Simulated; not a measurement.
# AgCd2Au, PBE: a self-consistent calculation at fixed positions

Program: an electronic-structure code (development build), plane waves with its own PAW datasets. The cell is strained, with displaced atoms. It was generated, and needn't be a real material.

## Input

Lengths are in Å, energies in eV and positions fractional. Keys for the starting density, mixing and convergence are left out.

```yaml
crystal:
  lattice:
    - [0.010037, 3.322118, 3.584342]
    - [3.276242, 0.239705, 3.354674]
    - [3.506006, 3.322214, 0.00994]
  atoms:
    - { symbol: Ag, position: [0.968177, 0.022947, 0.969851] }
    - { symbol: Cd, position: [0.278869, 0.231034, 0.230136] }
    - { symbol: Cd, position: [0.735381, 0.790473, 0.734546] }
    - { symbol: Au, position: [0.504867, 0.530394, 0.499702] }
kpoints:
  mp_grid: { grid: [5, 5, 5], shift: [0.5, 0.0, 0.0] }
magnetization:
  spin_polarized: false
scf:
  occupations: { method: gaussian, width: 0.1297 }
  lower_state_search: "off"
hamiltonian:
  pseudopotentials: { kind: paw }
  xc: pbe
basis:
  ecutwfc: 420
```

## Result

- Free energy: -37248.8239 eV per cell, -9312.2060 eV per atom (its zero depends on the PAW datasets)
- Energy extrapolated to zero smearing: -37248.8195 eV per cell
- Valence electrons: 78
- k-points at the start of the run: 63
- Spin: not polarised

Electrons near each atom are the smooth valence density's integral over a sphere (radii in Å: Ag 1.40, Cd 1.40, Au 1.40). The spheres may overlap, only waves up to 11 Å⁻¹ are summed, and the values aren't ionic charges.

| Atom | Electrons |
|---|---|
| Ag 1 | 18.09 |
| Cd 2 | 18.87 |
| Cd 3 | 18.82 |
| Au 4 | 17.91 |

Long-wave Fourier components of the smooth valence density, as its integral over the cell times exp(-iG·r), in electrons:

| h k l | d, Å | Re | Im |
|---|---|---|---|
| 1 1 1 | 3.969 | -1.52 | 6.72 |
| 0 0 1 | 3.938 | 0.75 | 2.81 |
| 1 0 0 | 3.931 | -3.94 | 3.57 |
| 0 1 0 | 3.594 | 6.33 | 0.15 |
| 1 1 0 | 3.452 | -2.48 | 1.18 |
| 0 1 1 | 3.373 | -2.03 | -3.04 |
| 1 0 1 | 3.189 | -3.19 | 2.83 |
| 1 0 -1 | 2.499 | 43.2 | -3.77 |
| 2 1 1 | 2.436 | 41.3 | 1.17 |
| 1 1 2 | 2.411 | 40.8 | 4.85 |
| 1 2 1 | 2.334 | 39.3 | -3.98 |
| 0 1 -1 | 2.259 | 38.0 | -8.51 |
| 1 -1 0 | 2.234 | 37.1 | 5.03 |
| 2 1 0 | 2.133 | 2.94 | 3.99 |

This state isn't known to be the ground state.
